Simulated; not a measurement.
# Sb4Nb, PBE with spin-orbit coupling: a self-consistent calculation at fixed positions

Program: an electronic-structure code (development build), plane waves with its own PAW datasets. The cell is a crystal's, with a point defect. It was generated, and needn't be a real material.

## Input

Lengths are in Å, energies in eV and positions fractional. Keys for the starting density, mixing and convergence are left out.

```yaml
crystal:
  lattice:
    - [-0.056079, 3.556098, 0.109037]
    - [5.110727, -1.857098, -0.102155]
    - [-0.898338, 1.576125, -7.255887]
  atoms:
    - { symbol: Sb, position: [0.183109, 0.224957, 0.96077] }
    - { symbol: Sb, position: [0.800959, 0.759657, 0.040552] }
    - { symbol: Nb, position: [0.136308, 0.578527, 0.314937], spin: 1, spin_axis: [-0.12011, 0.21073, -0.97014] }
    - { symbol: Sb, position: [0.577997, 0.768467, 0.604197] }
    - { symbol: Sb, position: [0.364176, 0.202171, 0.396784] }
kpoints:
  mp_grid: { grid: [6, 4, 3], shift: [0.5, 0.5, 0.0] }
magnetization:
  noncollinear: true
  spin_orbit: true
scf:
  occupations: { method: fermi_dirac }
hamiltonian:
  pseudopotentials: { kind: paw_fr }
  xc: pbe
basis:
  ecutwfc: 420
```

## Result

- Free energy: -30499.5239 eV per cell, -6099.9048 eV per atom (its zero depends on the PAW datasets)
- Energy extrapolated to zero smearing: -30499.4717 eV per cell
- Valence electrons: 73
- k-points at the start of the run: 72
- Spin: spinor wavefunctions, with every site's spin moment under 0.01 μB

Electrons near each atom are the smooth valence density's integral over a sphere (radii in Å: Sb 1.40, Nb 1.40). The spheres may overlap, only waves up to 11 Å⁻¹ are summed, and the values aren't ionic charges.

| Atom | Electrons |
|---|---|
| Sb 1 | 13.14 |
| Sb 2 | 13.24 |
| Nb 3 | 11.41 |
| Sb 4 | 13.07 |
| Sb 5 | 13.16 |

Long-wave Fourier components of the smooth valence density, as its integral over the cell times exp(-iG·r), in electrons:

| h k l | d, Å | Re | Im |
|---|---|---|---|
| 0 0 1 | 7.308 | 0.11 | -10.6 |
| 0 1 0 | 5.050 | -1.34 | 5.36 |
| 0 1 -1 | 4.387 | 5.71 | -8.57 |
| 0 1 1 | 3.955 | -1.80 | 4.31 |
| 0 0 2 | 3.654 | 17.7 | 5.84 |
| 1 -1 0 | 3.317 | 20.0 | 3.51 |
| 1 0 0 | 3.294 | -2.84 | -7.94 |
| 1 -1 1 | 3.288 | 4.84 | 3.77 |
| 1 0 1 | 3.166 | 8.33 | -0.81 |
| 0 1 -2 | 3.129 | -16.5 | 0.34 |
| 1 0 -1 | 2.863 | 21.5 | 8.98 |
| 0 1 2 | 2.816 | 27.9 | -4.15 |
| 1 -1 -1 | 2.809 | 20.1 | -5.84 |
| 1 -1 2 | 2.757 | 30.2 | -4.35 |

This state isn't known to be the ground state.
